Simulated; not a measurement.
# Pd4As4Se4, PBE: a self-consistent calculation at fixed positions

Program: an electronic-structure code (development build), plane waves with its own PAW datasets. The cell is strained, with displaced atoms. It was generated, and needn't be a real material.

## Input

Lengths are in Å, energies in eV and positions fractional. Keys for the starting density, mixing and convergence are left out.

```yaml
crystal:
  lattice:
    - [6.197001, -0.107532, -0.017976]
    - [-0.107532, 6.095769, 0.07509]
    - [-0.017976, 0.07509, 6.235466]
  atoms:
    - { symbol: Pd, position: [0.001385, 0.971835, 0.948822] }
    - { symbol: Pd, position: [0.468651, 0.036959, 0.487453] }
    - { symbol: Pd, position: [0.523278, 0.493035, 0.019749] }
    - { symbol: Pd, position: [0.021055, 0.498035, 0.540459] }
    - { symbol: As, position: [0.605224, 0.61709, 0.573068] }
    - { symbol: As, position: [0.916007, 0.376289, 0.068771] }
    - { symbol: As, position: [0.136813, 0.9368, 0.410719] }
    - { symbol: As, position: [0.375522, 0.157306, 0.914915] }
    - { symbol: Se, position: [0.371501, 0.437815, 0.405374] }
    - { symbol: Se, position: [0.114273, 0.575934, 0.915452] }
    - { symbol: Se, position: [0.877214, 0.152836, 0.635944] }
    - { symbol: Se, position: [0.602932, 0.910887, 0.025913] }
kpoints:
  mp_grid: { grid: [3, 3, 3], shift: [0.5, 0.5, 0.5] }
magnetization:
  spin_polarized: false
scf:
  occupations: { method: fermi_dirac }
  lower_state_search: "off"
hamiltonian:
  pseudopotentials: { kind: paw }
  xc: pbe
basis:
  ecutwfc: 420
```

## Result

- Free energy: -69189.8173 eV per cell, -5765.8181 eV per atom (its zero depends on the PAW datasets)
- Energy extrapolated to zero smearing: -69189.7098 eV per cell
- Valence electrons: 196
- k-points at the start of the run: 14
- Spin: not polarised

Electrons near each atom are the smooth valence density's integral over a sphere (radii in Å: Pd 1.40, As 1.40, Se 1.40). The spheres may overlap, only waves up to 11 Å⁻¹ are summed, and the values aren't ionic charges.

| Atom | Electrons |
|---|---|
| Pd 1 | 17.44 |
| Pd 2 | 17.42 |
| Pd 3 | 17.44 |
| Pd 4 | 17.49 |
| As 5 | 14.24 |
| As 6 | 14.60 |
| As 7 | 14.11 |
| As 8 | 14.32 |
| Se 9 | 15.50 |
| Se 10 | 15.73 |
| Se 11 | 15.25 |
| Se 12 | 15.21 |

Long-wave Fourier components of the smooth valence density, as its integral over the cell times exp(-iG·r), in electrons:

| h k l | d, Å | Re | Im |
|---|---|---|---|
| 0 0 1 | 6.234 | 5.19 | 13.6 |
| 1 0 0 | 6.194 | 0.29 | -8.79 |
| 0 1 0 | 6.092 | -6.01 | -11.1 |
| 1 -1 0 | 4.421 | -0.05 | 4.65 |
| 0 1 1 | 4.411 | 4.35 | 4.09 |
| 1 0 -1 | 4.405 | 10.5 | -4.44 |
| 1 0 1 | 4.383 | -3.91 | 20.8 |
| 0 1 -1 | 4.305 | -1.12 | -2.60 |
| 1 1 0 | 4.269 | -2.48 | -0.43 |
| 1 -1 -1 | 3.643 | 12.4 | 5.85 |
| 1 -1 1 | 3.571 | 1.17 | -1.94 |
| 1 1 1 | 3.545 | -0.22 | 5.47 |
| 1 1 -1 | 3.501 | 3.96 | 10.1 |
| 0 0 2 | 3.117 | 84.2 | 7.99 |

This state isn't known to be the ground state.
